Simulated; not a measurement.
# AlAg4Sc2, r2SCAN: a self-consistent calculation at fixed positions

Program: an electronic-structure code (development build), plane waves with its own PAW datasets. The cell is a crystal's, with a point defect. It was generated, and needn't be a real material.

## Input

Lengths are in Å, energies in eV and positions fractional. Keys for the starting density, mixing and convergence are left out.

```yaml
crystal:
  lattice:
    - [-6.548106, 3.227379, 3.243179]
    - [3.349717, -0.041918, 3.436425]
    - [3.310755, 3.303739, -0.002956]
  atoms:
    - { symbol: Al, position: [0.471584, 0.490025, 0.464265] }
    - { symbol: Ag, position: [0.096213, 0.380671, 0.377489] }
    - { symbol: Ag, position: [0.635423, 0.860652, 0.900876] }
    - { symbol: Ag, position: [0.36463, 0.11295, 0.113256] }
    - { symbol: Ag, position: [0.930321, 0.601839, 0.703935] }
    - { symbol: Sc, position: [0.283599, 0.757348, 0.751381] }
    - { symbol: Sc, position: [0.769017, 0.250754, 0.295678] }
kpoints:
  mp_grid: { grid: [3, 4, 5], shift: [0.5, 0.0, 0.0] }
magnetization:
  spin_polarized: false
scf:
  occupations: { method: gaussian, width: 0.2462 }
  lower_state_search: "off"
hamiltonian:
  pseudopotentials: { kind: paw }
  xc: r2scan
basis:
  ecutwfc: 500
```

## Result

- Free energy: -35237.0074 eV per cell, -5033.8582 eV per atom (its zero depends on the PAW datasets)
- Energy extrapolated to zero smearing: -35236.9510 eV per cell
- Valence electrons: 101
- k-points at the start of the run: 31
- Spin: not polarised

Electrons near each atom are the smooth valence density's integral over a sphere (radii in Å: Al 1.40, Ag 1.40, Sc 1.40). The spheres may overlap, only waves up to 11 Å⁻¹ are summed, and the values aren't ionic charges.

| Atom | Electrons |
|---|---|
| Al 1 | 1.92 |
| Ag 2 | 18.16 |
| Ag 3 | 18.14 |
| Ag 4 | 18.16 |
| Ag 5 | 18.09 |
| Sc 6 | 9.54 |
| Sc 7 | 9.45 |

Long-wave Fourier components of the smooth valence density, as its integral over the cell times exp(-iG·r), in electrons:

| h k l | d, Å | Re | Im |
|---|---|---|---|
| 1 0 0 | 7.522 | 4.10 | -2.84 |
| 0 1 0 | 4.130 | -2.95 | 0.43 |
| 1 -1 -1 | 4.016 | 3.12 | -2.77 |
| 0 0 1 | 4.012 | 5.27 | 2.95 |
| 1 -1 0 | 3.910 | -21.9 | 3.48 |
| 1 0 -1 | 3.851 | -15.8 | 0.01 |
| 0 1 1 | 3.846 | -14.6 | 3.88 |
| 2 0 0 | 3.761 | -2.15 | 2.75 |
| 1 1 0 | 3.387 | -40.0 | -3.95 |
| 2 -1 -1 | 3.301 | -38.2 | -1.85 |
| 1 0 1 | 3.294 | -35.2 | 5.12 |
| 2 -1 0 | 3.049 | -15.7 | 0.34 |
| 2 0 -1 | 3.042 | -3.72 | -0.29 |
| 1 1 1 | 3.036 | -13.2 | -3.33 |

This state isn't known to be the ground state.
